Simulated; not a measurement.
# ThSe, a composed functional: a self-consistent calculation at fixed positions

Program: an electronic-structure code (development build), plane waves with its own PAW datasets. The cell is a known structure type with other elements put in, at an estimated volume. It was generated, and needn't be a real material.

## Input

Lengths are in Å, energies in eV and positions fractional. Keys for the starting density, mixing and convergence are left out.

```yaml
crystal:
  lattice:
    - [0.0, 3.046245, 3.046245]
    - [3.046245, 0.0, 3.046245]
    - [3.046245, 3.046245, 0.0]
  atoms:
    - { symbol: Th, position: [0.0, 0.0, 0.0] }
    - { symbol: Se, position: [0.5, 0.5, 0.5] }
kpoints:
  mp_grid: { grid: [5, 5, 5], shift: [0.0, 0.0, 0.0] }
magnetization:
  spin_polarized: false
scf:
  occupations: { method: fermi_dirac }
  lower_state_search: "off"
hamiltonian:
  pseudopotentials: { kind: paw }
  xc: { exchange: r2scan, correlation: pbe }
basis:
  ecutwfc: 500
```

## Result

- Free energy: -18723.5133 eV per cell, -9361.7566 eV per atom (its zero depends on the PAW datasets)
- Energy extrapolated to zero smearing: -18723.4791 eV per cell
- Valence electrons: 28
- k-points at the start of the run: 10
- Spin: not polarised

Electrons near each atom are the smooth valence density's integral over a sphere (radii in Å: Th 1.40, Se 1.40). The spheres may overlap, only waves up to 11 Å⁻¹ are summed, and the values aren't ionic charges.

| Atom | Electrons |
|---|---|
| Th 1 | 8.49 |
| Se 2 | 15.24 |

Long-wave Fourier components of the smooth valence density, as its integral over the cell times exp(-iG·r), in electrons:

| h k l | d, Å | Re | Im |
|---|---|---|---|
| 0 0 1 | 3.518 | -6.97 | 0.00 |
| 0 1 0 | 3.518 | -6.97 | 0.00 |
| 1 0 0 | 3.518 | -6.97 | 0.00 |
| 1 1 1 | 3.518 | -6.97 | 0.00 |
| 0 1 1 | 3.046 | 14.9 | 0.00 |
| 1 0 1 | 3.046 | 14.9 | 0.00 |
| 1 1 0 | 3.046 | 14.9 | 0.00 |
| 0 1 -1 | 2.154 | 9.84 | 0.00 |
| 1 0 -1 | 2.154 | 9.84 | 0.00 |
| 1 1 2 | 2.154 | 9.84 | 0.00 |
| 1 2 1 | 2.154 | 9.84 | 0.00 |
| 1 -1 0 | 2.154 | 9.84 | 0.00 |
| 2 1 1 | 2.154 | 9.84 | 0.00 |
| 0 1 2 | 1.837 | -6.43 | 0.00 |

This state isn't known to be the ground state.
